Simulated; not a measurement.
# Ba7Ir7O21, a composed functional: a self-consistent calculation at fixed positions

Program: an electronic-structure code (development build), plane waves with its own PAW datasets. The cell is a slab in vacuum. It was generated, and needn't be a real material.

## Input

Lengths are in Å, energies in eV and positions fractional. Keys for the starting density, mixing and convergence are left out.

```yaml
crystal:
  lattice:
    - [4.169603, 0.0, 0.0]
    - [-0.00067, 4.152535, 0.0]
    - [0.0, 0.0, 38.642349]
  atoms:
    - { symbol: Ba, position: [0.501086, 0.491233, 0.025867] }
    - { symbol: Ba, position: [0.494362, 0.508448, 0.133026] }
    - { symbol: Ba, position: [0.502183, 0.494754, 0.240857] }
    - { symbol: Ba, position: [0.491763, 0.511863, 0.348731] }
    - { symbol: Ba, position: [0.48945, 0.513374, 0.456263] }
    - { symbol: Ba, position: [0.508108, 0.515453, 0.564517] }
    - { symbol: Ba, position: [0.495392, 0.513987, 0.670315] }
    - { symbol: Ir, position: [0.995296, 0.999787, 0.079884] }
    - { symbol: Ir, position: [0.000425, 0.002232, 0.187175] }
    - { symbol: Ir, position: [0.005148, 0.016523, 0.294494] }
    - { symbol: Ir, position: [0.995161, 0.011701, 0.402896] }
    - { symbol: Ir, position: [0.994722, 0.01416, 0.509716] }
    - { symbol: Ir, position: [0.000859, 0.025998, 0.615115] }
    - { symbol: Ir, position: [0.002261, 0.029715, 0.724277] }
    - { symbol: O, position: [0.009426, 0.494002, 0.0804] }
    - { symbol: O, position: [0.994188, 0.504304, 0.188224] }
    - { symbol: O, position: [0.005205, 0.504919, 0.294713] }
    - { symbol: O, position: [0.998349, 0.512765, 0.403565] }
    - { symbol: O, position: [0.003514, 0.51981, 0.509644] }
    - { symbol: O, position: [0.996288, 0.511148, 0.616227] }
    - { symbol: O, position: [0.980358, 0.521851, 0.723504] }
    - { symbol: O, position: [0.492844, 0.009436, 0.080275] }
    - { symbol: O, position: [0.502283, 0.997943, 0.188409] }
    - { symbol: O, position: [0.494413, 0.010741, 0.295273] }
    - { symbol: O, position: [0.495964, 0.013504, 0.40185] }
    - { symbol: O, position: [0.502944, 0.021023, 0.510255] }
    - { symbol: O, position: [0.494939, 0.018509, 0.616974] }
    - { symbol: O, position: [0.501503, 0.02625, 0.724393] }
    - { symbol: O, position: [0.997563, 0.997456, 0.026921] }
    - { symbol: O, position: [0.99103, 0.00349, 0.134696] }
    - { symbol: O, position: [0.997447, 0.005249, 0.240956] }
    - { symbol: O, position: [0.004939, 0.001573, 0.349545] }
    - { symbol: O, position: [0.993144, 0.016329, 0.456155] }
    - { symbol: O, position: [0.987524, 0.018268, 0.563164] }
    - { symbol: O, position: [0.996553, 0.025292, 0.672107] }
kpoints:
  mp_grid: { grid: [4, 4, 1], shift: [0.5, 0.0, 0.0] }
magnetization:
  spin_polarized: false
scf:
  occupations: { method: fermi_dirac }
  lower_state_search: "off"
hamiltonian:
  pseudopotentials: { kind: paw }
  xc: { exchange: r2scan, correlation: pbe }
basis:
  ecutwfc: 500
```

## Result

- Free energy: -137316.5330 eV per cell, -3923.3295 eV per atom (its zero depends on the PAW datasets)
- Energy extrapolated to zero smearing: -137316.0572 eV per cell
- Valence electrons: 315
- k-points at the start of the run: 8
- Spin: not polarised

Electrons near each atom are the smooth valence density's integral over a sphere (radii in Å: Ba 1.40, Ir 1.40, O 0.95). The spheres may overlap, only waves up to 11 Å⁻¹ are summed, and the values aren't ionic charges.

| Atom | Electrons |
|---|---|
| Ba 1 | 7.32 |
| Ba 2 | 7.35 |
| Ba 3 | 7.36 |
| Ba 4 | 7.36 |
| Ba 5 | 7.36 |
| Ba 6 | 7.36 |
| Ba 7 | 7.35 |
| Ir 8 | 15.95 |
| Ir 9 | 15.95 |
| Ir 10 | 15.90 |
| Ir 11 | 15.94 |
| Ir 12 | 15.93 |
| Ir 13 | 15.94 |
| Ir 14 | 15.76 |
| O 15 | 5.69 |
| O 16 | 5.68 |
| O 17 | 5.69 |
| O 18 | 5.68 |
| O 19 | 5.68 |
| O 20 | 5.69 |
| O 21 | 5.61 |
| O 22 | 5.69 |
| O 23 | 5.68 |
| O 24 | 5.68 |
| O 25 | 5.68 |
| O 26 | 5.68 |
| O 27 | 5.68 |
| O 28 | 5.61 |
| O 29 | 5.62 |
| O 30 | 5.69 |
| O 31 | 5.69 |
| O 32 | 5.67 |
| O 33 | 5.69 |
| O 34 | 5.71 |
| O 35 | 5.66 |

Long-wave Fourier components of the smooth valence density, as its integral over the cell times exp(-iG·r), in electrons:

| h k l | d, Å | Re | Im |
|---|---|---|---|
| 0 0 1 | 38.642 | -70.1 | -62.9 |
| 0 0 2 | 19.321 | -6.71 | -67.3 |
| 0 0 3 | 12.881 | 18.1 | -26.4 |
| 0 0 4 | 9.661 | 1.11 | -0.63 |
| 0 0 5 | 7.729 | -17.4 | -8.36 |
| 0 0 6 | 6.440 | -14.3 | -23.9 |
| 0 0 7 | 5.520 | 3.36 | -19.7 |
| 0 0 8 | 4.830 | -0.54 | 0.48 |
| 0 0 9 | 4.294 | -62.6 | 46.5 |
| 1 0 0 | 4.170 | 85.3 | 0.84 |
| 0 1 0 | 4.152 | 84.7 | -9.21 |
| 1 0 1 | 4.146 | -22.4 | -15.6 |
| 1 0 -1 | 4.146 | -19.9 | 14.5 |
| 0 1 1 | 4.129 | -18.6 | -11.4 |

This state isn't known to be the ground state.
